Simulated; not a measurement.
# Ca2Cu2N4, BLYP +U: a self-consistent calculation at fixed positions

Program: an electronic-structure code (development build), plane waves with its own PAW datasets. The cell is a known structure type with other elements put in, at an estimated volume. It was generated, and needn't be a real material.

## Input

Lengths are in Å, energies in eV and positions fractional. Keys for the starting density, mixing and convergence are left out.

```yaml
crystal:
  lattice:
    - [3.957467, 0.0, 0.0]
    - [0.0, 3.632344, 0.0]
    - [0.0, 0.0, 7.582272]
  symmetry: { detect: false, time_reversal: true }
  atoms:
    - { symbol: Ca, position: [0.25, 0.75, 0.849] }
    - { symbol: Ca, position: [0.75, 0.25, 0.151] }
    - { symbol: Cu, position: [0.25, 0.75, 0.414], spin: 1.0 }
    - { symbol: Cu, position: [0.75, 0.25, 0.586], spin: -1.0 }
    - { symbol: "N", position: [0.25, 0.25, 0.5255] }
    - { symbol: "N", position: [0.75, 0.75, 0.4745] }
    - { symbol: "N", position: [0.25, 0.75, 0.1632] }
    - { symbol: "N", position: [0.75, 0.25, 0.8368] }
kpoints:
  mp_grid: { grid: [5, 5, 3], shift: [0.0, 0.0, 0.0] }
magnetization:
  spin_polarized: true
scf:
  occupations: { method: methfessel_paxton, width: 0.0659 }
  lower_state_search: "off"
hamiltonian:
  pseudopotentials: { kind: paw }
  xc: blyp
  hubbard:
    projectors: all-electron-ortho-atomic
    sites: [{ l: d, u_eff: 2.51, site: 2 }, { l: d, u_eff: 2.51, site: 3 }]
    double_counting: amf
basis:
  ecutwfc: 420
```

## Result

- Free energy: -18453.6899 eV per cell, -2306.7112 eV per atom (its zero depends on the PAW datasets)
- Energy extrapolated to zero smearing: -18453.6901 eV per cell
- Valence electrons: 78
- k-points at the start of the run: 38
- Spin: collinear, with every site's spin moment under 0.01 μB

Electrons near each atom are the smooth valence density's integral over a sphere (radii in Å: Ca 1.40, Cu 1.40, N 1.02). The spheres may overlap, only waves up to 11 Å⁻¹ are summed, and the values aren't ionic charges.

| Atom | Electrons |
|---|---|
| Ca 1 | 8.45 |
| Ca 2 | 8.45 |
| Cu 3 | 19.29 |
| Cu 4 | 19.29 |
| N 5 | 4.69 |
| N 6 | 4.69 |
| N 7 | 4.68 |
| N 8 | 4.68 |

Long-wave Fourier components of the smooth valence density, as its integral over the cell times exp(-iG·r), in electrons:

| h k l | d, Å | Re | Im |
|---|---|---|---|
| 0 0 1 | 7.582 | -24.9 | 0.00 |
| 0 0 2 | 3.791 | 14.3 | 0.00 |
| 1 0 1 | 3.508 | -11.0 | 0.00 |
| 1 0 -1 | 3.508 | 11.0 | 0.00 |
| 0 1 1 | 3.276 | 13.1 | 0.00 |
| 0 1 -1 | 3.276 | -13.1 | 0.00 |
| 1 0 2 | 2.738 | 26.6 | 0.00 |
| 1 0 -2 | 2.738 | -26.6 | 0.00 |
| 1 1 0 | 2.676 | 37.5 | 0.00 |
| 1 -1 0 | 2.676 | -37.5 | 0.00 |
| 0 1 2 | 2.623 | -29.8 | 0.00 |
| 0 1 -2 | 2.623 | 29.8 | 0.00 |
| 0 0 3 | 2.527 | -18.8 | 0.00 |
| 1 1 1 | 2.523 | -8.40 | 0.00 |

This state isn't known to be the ground state.
